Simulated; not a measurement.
# Ni3W3Ti3, r2SCAN: a self-consistent calculation at fixed positions

Program: an electronic-structure code (development build), plane waves with its own PAW datasets. The cell is a known structure type with other elements put in, at an estimated volume. It was generated, and needn't be a real material.

## Input

Lengths are in Å, energies in eV and positions fractional. Keys for the starting density, mixing and convergence are left out.

```yaml
crystal:
  lattice:
    - [3.312249, 5.736982, 0.0]
    - [-3.312249, 5.736982, 0.0]
    - [0.0, 0.0, 3.08617]
  atoms:
    - { symbol: Ni, position: [0.0, 0.0, 0.5] }
    - { symbol: Ni, position: [0.3333, 0.3334, 0.0] }
    - { symbol: Ni, position: [0.6667, 0.6666, 0.0] }
    - { symbol: W, position: [0.273, 0.727, 0.0] }
    - { symbol: W, position: [0.727, 0.0, 0.0] }
    - { symbol: W, position: [0.0, 0.273, 0.0] }
    - { symbol: Ti, position: [0.615, 0.385, 0.5] }
    - { symbol: Ti, position: [0.385, 0.0, 0.5] }
    - { symbol: Ti, position: [0.0, 0.615, 0.5] }
kpoints:
  mp_grid: { grid: [3, 3, 6], shift: [0.0, 0.0, 0.5] }
magnetization:
  spin_polarized: false
scf:
  occupations: { method: methfessel_paxton, width: 0.2211 }
  lower_state_search: "off"
hamiltonian:
  pseudopotentials: { kind: paw }
  xc: r2scan
basis:
  ecutwfc: 500
```

## Result

- Free energy: -56238.9569 eV per cell, -6248.7730 eV per atom (its zero depends on the PAW datasets)
- Energy extrapolated to zero smearing: -56238.9632 eV per cell
- Valence electrons: 132
- k-points at the start of the run: 12
- Spin: not polarised

Electrons near each atom are the smooth valence density's integral over a sphere (radii in Å: Ni 1.38, W 1.40, Ti 1.40). The spheres may overlap, only waves up to 11 Å⁻¹ are summed, and the values aren't ionic charges.

| Atom | Electrons |
|---|---|
| Ni 1 | 19.04 |
| Ni 2 | 18.40 |
| Ni 3 | 18.40 |
| W 4 | 12.83 |
| W 5 | 12.83 |
| W 6 | 12.83 |
| Ti 7 | 11.37 |
| Ti 8 | 11.37 |
| Ti 9 | 11.37 |

Long-wave Fourier components of the smooth valence density, as its integral over the cell times exp(-iG·r), in electrons:

| h k l | d, Å | Re | Im |
|---|---|---|---|
| 0 1 0 | 5.737 | 3.09 | 0.00 |
| 1 0 0 | 5.737 | 3.11 | 0.00 |
| 1 1 0 | 5.737 | 3.11 | 0.00 |
| 1 2 0 | 3.312 | 21.7 | 0.25 |
| 1 -1 0 | 3.312 | 21.7 | 0.25 |
| 2 1 0 | 3.312 | 21.7 | -0.25 |
| 0 0 1 | 3.086 | 14.3 | 0.00 |
| 0 2 0 | 2.869 | 2.38 | 0.00 |
| 2 0 0 | 2.869 | 2.35 | 0.00 |
| 2 2 0 | 2.869 | 2.35 | 0.00 |
| 0 1 1 | 2.718 | -17.9 | 0.00 |
| 0 1 -1 | 2.718 | -17.9 | 0.00 |
| 1 0 1 | 2.718 | -17.9 | 0.00 |
| 1 0 -1 | 2.718 | -17.9 | 0.00 |

This state isn't known to be the ground state.
